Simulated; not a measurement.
# PNd3In, PBE: a self-consistent calculation at fixed positions

Program: an electronic-structure code (development build), plane waves with its own PAW datasets. The cell is a known structure type with other elements put in, at an estimated volume. It was generated, and needn't be a real material.

## Input

Lengths are in Å, energies in eV and positions fractional. Keys for the starting density, mixing and convergence are left out.

```yaml
crystal:
  lattice:
    - [5.22428955, 0.0, 0.0]
    - [0.0, 5.22428955, 0.0]
    - [0.0, 0.0, 5.22428955]
  atoms:
    - { symbol: P, position: [0.5, 0.5, 0.5] }
    - { symbol: Nd, position: [0.5, 0.5, 0.0], spin: 3.0 }
    - { symbol: Nd, position: [0.0, 0.5, 0.5], spin: 3.0 }
    - { symbol: Nd, position: [0.5, 0.0, 0.5], spin: 3.0 }
    - { symbol: In, position: [0.0, 0.0, 0.0] }
kpoints:
  mp_grid: { grid: [4, 4, 4], shift: [0.0, 0.0, 0.0] }
magnetization:
  spin_polarized: true
scf:
  occupations: { method: fermi_dirac }
hamiltonian:
  pseudopotentials: { kind: paw }
  xc: pbe
basis:
  ecutwfc: 420
```

## Result

- Free energy: -28349.3182 eV per cell, -5669.8636 eV per atom (its zero depends on the PAW datasets)
- Energy extrapolated to zero smearing: -28349.1219 eV per cell
- Valence electrons: 60
- k-points at the start of the run: 36 (the crystal's symmetry wasn't imposed)
- Spin: collinear
- Total spin moment of the cell: about 10.5 μB

Electrons near each atom are the smooth valence density's integral over a sphere (radii in Å: P 1.39, Nd 1.40, In 1.40). The spheres may overlap, only waves up to 11 Å⁻¹ are summed, and the values aren't ionic charges. The spin moments are the program's own, from other spheres that don't overlap.

| Atom | Electrons | Spin moment, μB |
|---|---|---|
| P 1 | 5.19 | -0.07 |
| Nd 2 | 11.67 | 3.16 |
| Nd 3 | 11.67 | 3.16 |
| Nd 4 | 11.67 | 3.16 |
| In 5 | 11.39 | -0.04 |

Long-wave Fourier components of the smooth valence density, as its integral over the cell times exp(-iG·r), in electrons:

| h k l | d, Å | Re | Im |
|---|---|---|---|
| 0 0 1 | 5.224 | -3.60 | 0.00 |
| 0 1 0 | 5.224 | -3.60 | 0.00 |
| 1 0 0 | 5.224 | -3.60 | 0.00 |
| 0 1 1 | 3.694 | 3.47 | 0.00 |
| 0 1 -1 | 3.694 | 3.46 | 0.00 |
| 1 0 1 | 3.694 | 3.47 | 0.00 |
| 1 0 -1 | 3.694 | 3.46 | 0.00 |
| 1 1 0 | 3.694 | 3.47 | 0.00 |
| 1 -1 0 | 3.694 | 3.46 | 0.00 |
| 1 1 1 | 3.016 | 25.5 | 0.00 |
| 1 1 -1 | 3.016 | 25.5 | 0.00 |
| 1 -1 1 | 3.016 | 25.5 | 0.00 |
| 1 -1 -1 | 3.016 | 25.5 | 0.00 |
| 0 0 2 | 2.612 | 24.1 | 0.00 |

This state isn't known to be the ground state. An open f shell has many self-consistent states, and a run often ends in a higher one.
